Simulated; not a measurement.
# Tm3SiMn3Ga2, PBE: a self-consistent calculation at fixed positions

Program: an electronic-structure code (development build), plane waves with its own PAW datasets. The cell is disordered. It was generated, and needn't be a real material.

## Input

Lengths are in Å, energies in eV and positions fractional. Keys for the starting density, mixing and convergence are left out.

```yaml
crystal:
  lattice:
    - [4.497784, -0.46243, -0.050484]
    - [0.818903, 6.554917, 0.324294]
    - [-1.108604, 1.10457, 5.840066]
  atoms:
    - { symbol: Tm, position: [0.237311, 0.683754, 0.982185] }
    - { symbol: Tm, position: [0.226805, 0.883718, 0.408508] }
    - { symbol: Tm, position: [0.126614, 0.409909, 0.578393] }
    - { symbol: Si, position: [0.743067, 0.939964, 0.058282] }
    - { symbol: Mn, position: [0.64145, 0.113472, 0.664586] }
    - { symbol: Mn, position: [0.667875, 0.600986, 0.729051] }
    - { symbol: Mn, position: [0.899047, 0.262532, 0.159255] }
    - { symbol: Ga, position: [0.26948, 0.117149, 0.984824] }
    - { symbol: Ga, position: [0.432649, 0.307802, 0.272512] }
kpoints:
  mp_grid: { grid: [4, 3, 3], shift: [0.5, 0.0, 0.5] }
magnetization:
  spin_polarized: false
scf:
  occupations: { method: fermi_dirac }
  lower_state_search: "off"
hamiltonian:
  pseudopotentials: { kind: paw }
  xc: pbe
basis:
  ecutwfc: 420
```

## Result

- Free energy: -58627.3849 eV per cell, -6514.1539 eV per atom (its zero depends on the PAW datasets)
- Energy extrapolated to zero smearing: -58626.7441 eV per cell
- Valence electrons: 144
- k-points at the start of the run: 18
- Spin: not polarised

Electrons near each atom are the smooth valence density's integral over a sphere (radii in Å: Tm 1.40, Si 1.40, Mn 1.40, Ga 1.40). The spheres may overlap, only waves up to 11 Å⁻¹ are summed, and the values aren't ionic charges.

| Atom | Electrons |
|---|---|
| Tm 1 | 21.06 |
| Tm 2 | 21.08 |
| Tm 3 | 21.06 |
| Si 4 | 3.59 |
| Mn 5 | 14.37 |
| Mn 6 | 14.22 |
| Mn 7 | 14.62 |
| Ga 8 | 12.46 |
| Ga 9 | 12.53 |

Long-wave Fourier components of the smooth valence density, as its integral over the cell times exp(-iG·r), in electrons:

| h k l | d, Å | Re | Im |
|---|---|---|---|
| 0 1 0 | 6.457 | -4.79 | -10.7 |
| 0 0 1 | 5.771 | -3.56 | 2.98 |
| 0 1 1 | 4.853 | -9.19 | -6.45 |
| 1 0 0 | 4.409 | 2.14 | -35.6 |
| 1 0 -1 | 3.950 | 14.5 | 5.00 |
| 0 1 -1 | 3.905 | 10.6 | 19.1 |
| 1 1 0 | 3.762 | 8.01 | -3.69 |
| 1 -1 0 | 3.531 | -24.2 | 0.62 |
| 1 -1 -1 | 3.507 | 12.2 | -0.50 |
| 1 1 -1 | 3.247 | 17.9 | 16.4 |
| 0 2 0 | 3.229 | -13.4 | -2.56 |
| 1 0 1 | 3.181 | -16.8 | -7.86 |
| 0 2 1 | 3.118 | 8.57 | -18.8 |
| 1 1 1 | 3.064 | 8.71 | -20.3 |

This state isn't known to be the ground state.
